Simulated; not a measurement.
# La2Fe2O6, r2SCAN: a self-consistent calculation at fixed positions

Program: an electronic-structure code (development build), plane waves with its own PAW datasets. The cell is a slab in vacuum. It was generated, and needn't be a real material.

## Input

Lengths are in Å, energies in eV and positions fractional. Keys for the starting density, mixing and convergence are left out.

```yaml
crystal:
  lattice:
    - [5.592698, 0.0, 0.0]
    - [-0.057513, -7.93067, 0.0]
    - [0.0, 0.0, 19.04309162]
  atoms:
    - { symbol: La, position: [0.645713, 0.377957, 0.4681732] }
    - { symbol: La, position: [0.659, 0.89398, 0.46416008] }
    - { symbol: Fe, position: [0.117995, 0.14532, 0.46750969] }
    - { symbol: Fe, position: [0.139432, 0.629764, 0.46711253] }
    - { symbol: O, position: [0.150283, 0.382211, 0.4878863] }
    - { symbol: O, position: [0.848964, 0.667027, 0.52654339] }
    - { symbol: O, position: [0.433372, 0.102656, 0.52583049] }
    - { symbol: O, position: [0.138965, 0.908589, 0.44635609] }
    - { symbol: O, position: [0.915615, 0.100585, 0.54578893] }
    - { symbol: O, position: [0.34572, 0.679465, 0.55364391] }
kpoints:
  mp_grid: { grid: [3, 3, 1], shift: [0.0, 0.5, 0.0] }
magnetization:
  spin_polarized: false
scf:
  occupations: { method: fermi_dirac, width: 0.0914 }
  lower_state_search: "off"
hamiltonian:
  pseudopotentials: { kind: paw }
  xc: r2scan
efield:
  axis: 3
  dipole_correction: true
  amplitude: -0.217
basis:
  ecutwfc: 500
```

## Result

- Free energy: -24904.5576 eV per cell, -2490.4558 eV per atom (its zero depends on the PAW datasets)
- Energy extrapolated to zero smearing: -24904.3877 eV per cell
- Valence electrons: 90
- k-points at the start of the run: 5
- Spin: not polarised

Electrons near each atom are the smooth valence density's integral over a sphere (radii in Å: La 1.40, Fe 1.40, O 0.95). The spheres may overlap, only waves up to 11 Å⁻¹ are summed, and the values aren't ionic charges.

| Atom | Electrons |
|---|---|
| La 1 | 7.98 |
| La 2 | 8.11 |
| Fe 3 | 15.98 |
| Fe 4 | 15.49 |
| O 5 | 5.56 |
| O 6 | 5.49 |
| O 7 | 5.48 |
| O 8 | 5.54 |
| O 9 | 5.42 |
| O 10 | 5.32 |

Long-wave Fourier components of the smooth valence density, as its integral over the cell times exp(-iG·r), in electrons:

| h k l | d, Å | Re | Im |
|---|---|---|---|
| 0 0 1 | 19.043 | -86.5 | -7.34 |
| 0 0 2 | 9.521 | 76.7 | 13.6 |
| 0 1 0 | 7.931 | 4.24 | 1.13 |
| 0 1 1 | 7.321 | -4.26 | -1.37 |
| 0 1 -1 | 7.321 | -3.39 | -0.18 |
| 0 0 3 | 6.348 | -62.5 | -18.0 |
| 0 1 2 | 6.094 | 3.51 | 0.74 |
| 0 1 -2 | 6.094 | 1.79 | -1.18 |
| 1 0 0 | 5.593 | 17.8 | -16.7 |
| 1 0 1 | 5.366 | -20.4 | 12.4 |
| 1 0 -1 | 5.366 | -14.1 | 19.8 |
| 0 1 3 | 4.956 | -2.21 | 0.70 |
| 0 1 -3 | 4.956 | 0.30 | 2.54 |
| 1 0 2 | 4.822 | 21.8 | -7.46 |

This state isn't known to be the ground state.
